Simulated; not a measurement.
# Ba2Ti2O6, PBE: a self-consistent calculation at fixed positions

Program: an electronic-structure code (development build), plane waves with its own PAW datasets. The cell matches entry 5910149 of the Crystallography Open Database, at 1.016 times its volume per atom.

## Input

Lengths are in Å, energies in eV and positions fractional. Keys for the starting density, mixing and convergence are left out.

```yaml
crystal:
  lattice:
    - [3.99055685, 0.0, 0.0]
    - [0.0, 7.98111369, 0.0]
    - [0.0, 0.0, 3.99055685]
  atoms:
    - { symbol: Ba, position: [0.0, 0.0, 0.0] }
    - { symbol: Ba, position: [0.0, 0.5, 0.0] }
    - { symbol: Ti, position: [0.5, 0.25, 0.5], spin: -1.1 }
    - { symbol: Ti, position: [0.5, 0.75, 0.5], spin: 3.0 }
    - { symbol: O, position: [0.5, 0.25, 0.0] }
    - { symbol: O, position: [0.5, 0.75, 0.0] }
    - { symbol: O, position: [0.0, 0.25, 0.5] }
    - { symbol: O, position: [0.0, 0.75, 0.5] }
    - { symbol: O, position: [0.5, 0.0, 0.5] }
    - { symbol: O, position: [0.5, 0.5, 0.5] }
kpoints:
  mp_grid: { grid: [5, 3, 5], shift: [0.0, 0.0, 0.0] }
magnetization:
  spin_polarized: true
scf:
  occupations: { method: fermi_dirac, width: 0.0387 }
  lower_state_search: "off"
hamiltonian:
  pseudopotentials: { kind: paw }
  xc: pbe
total_charge: -1
basis:
  ecutwfc: 420
```

## Result

- Free energy: -20306.1348 eV per cell, -2030.6135 eV per atom (its zero depends on the PAW datasets)
- Valence electrons: 81
- Spin: collinear
- Total spin moment of the cell: about 0.3 μB

Electrons near each atom are the smooth valence density's integral over a sphere (radii in Å: Ba 1.40, Ti 1.40, O 0.95). The spheres may overlap, only waves up to 11 Å⁻¹ are summed, and the values aren't ionic charges. The spin moments are the program's own, from other spheres that don't overlap.

| Atom | Electrons | Spin moment, μB |
|---|---|---|
| Ba 1 | 7.51 | 0.00 |
| Ba 2 | 7.51 | 0.00 |
| Ti 3 | 11.91 | 0.12 |
| Ti 4 | 11.91 | 0.12 |
| O 5 | 5.75 | 0.00 |
| O 6 | 5.75 | 0.00 |
| O 7 | 5.75 | 0.00 |
| O 8 | 5.75 | 0.00 |
| O 9 | 5.75 | 0.00 |
| O 10 | 5.75 | 0.00 |

Long-wave Fourier components of the smooth valence density, as its integral over the cell times exp(-iG·r), in electrons:

| h k l | d, Å | Re | Im |
|---|---|---|---|
| 0 0 1 | 3.991 | -17.3 | 0.00 |
| 1 0 0 | 3.991 | -17.3 | 0.00 |
| 0 2 0 | 3.991 | -17.3 | 0.00 |
| 1 0 1 | 2.822 | 11.2 | 0.00 |
| 1 0 -1 | 2.822 | 11.2 | 0.00 |
| 0 2 1 | 2.822 | 11.2 | 0.00 |
| 0 2 -1 | 2.822 | 11.2 | 0.00 |
| 1 2 0 | 2.822 | 11.2 | 0.00 |
| 1 -2 0 | 2.822 | 11.2 | 0.00 |
| 1 2 1 | 2.304 | 14.0 | 0.00 |
| 1 2 -1 | 2.304 | 14.0 | 0.00 |
| 1 -2 1 | 2.304 | 14.0 | 0.00 |
| 1 -2 -1 | 2.304 | 14.0 | 0.00 |
| 0 0 2 | 1.995 | 29.6 | 0.00 |

This state isn't known to be the ground state.
